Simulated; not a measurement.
# Ca2Ge4, PBEsol: a self-consistent calculation at fixed positions

Program: an electronic-structure code (development build), plane waves with its own PAW datasets. The cell is a known structure type with other elements put in, then strained and with its atoms displaced. It was generated, and needn't be a real material.

## Input

Lengths are in Å, energies in eV and positions fractional. Keys for the starting density, mixing and convergence are left out.

```yaml
crystal:
  lattice:
    - [-0.075885, 4.580726, 0.057712]
    - [4.311414, -0.075885, -0.031615]
    - [2.166736, 2.163025, -7.018334]
  atoms:
    - { symbol: Ca, position: [0.007231, 0.017203, 0.002263] }
    - { symbol: Ca, position: [0.740072, 0.245127, 0.506941] }
    - { symbol: Ge, position: [0.399133, 0.458438, 0.18621] }
    - { symbol: Ge, position: [0.20057, 0.694393, 0.683133] }
    - { symbol: Ge, position: [0.36223, 0.876467, 0.344671] }
    - { symbol: Ge, position: [0.498597, 0.573484, 0.847641] }
kpoints:
  mp_grid: { grid: [4, 5, 3], shift: [0.5, 0.0, 0.0] }
magnetization:
  spin_polarized: false
scf:
  occupations: { method: fermi_dirac }
  lower_state_search: "off"
hamiltonian:
  pseudopotentials: { kind: paw }
  xc: pbesol
basis:
  ecutwfc: 420
```

## Result

- Free energy: -20602.8290 eV per cell, -3433.8048 eV per atom (its zero depends on the PAW datasets)
- Energy extrapolated to zero smearing: -20602.7941 eV per cell
- Valence electrons: 76
- k-points at the start of the run: 30
- Spin: not polarised

Electrons near each atom are the smooth valence density's integral over a sphere (radii in Å: Ca 1.40, Ge 1.40). The spheres may overlap, only waves up to 11 Å⁻¹ are summed, and the values aren't ionic charges.

| Atom | Electrons |
|---|---|
| Ca 1 | 8.43 |
| Ca 2 | 8.42 |
| Ge 3 | 13.08 |
| Ge 4 | 13.31 |
| Ge 5 | 13.12 |
| Ge 6 | 13.31 |

Long-wave Fourier components of the smooth valence density, as its integral over the cell times exp(-iG·r), in electrons:

| h k l | d, Å | Re | Im |
|---|---|---|---|
| 0 0 1 | 7.029 | -0.01 | 0.08 |
| 1 0 0 | 4.385 | -18.0 | -19.8 |
| 1 0 1 | 4.321 | -3.58 | 7.50 |
| 0 1 1 | 4.136 | -15.9 | -9.27 |
| 0 1 0 | 4.104 | -9.61 | 12.8 |
| 0 0 2 | 3.515 | -9.37 | 3.59 |
| 1 0 -1 | 3.316 | 2.99 | -7.80 |
| 1 0 2 | 3.235 | 11.2 | 6.84 |
| 0 1 2 | 3.194 | 9.33 | -7.53 |
| 1 -1 0 | 3.192 | -1.74 | 7.86 |
| 0 1 -1 | 3.151 | 2.57 | 6.46 |
| 1 1 1 | 3.086 | 0.81 | 10.4 |
| 1 -1 -1 | 2.937 | 29.9 | 7.04 |
| 1 -1 1 | 2.877 | 26.8 | 2.26 |

This state isn't known to be the ground state.
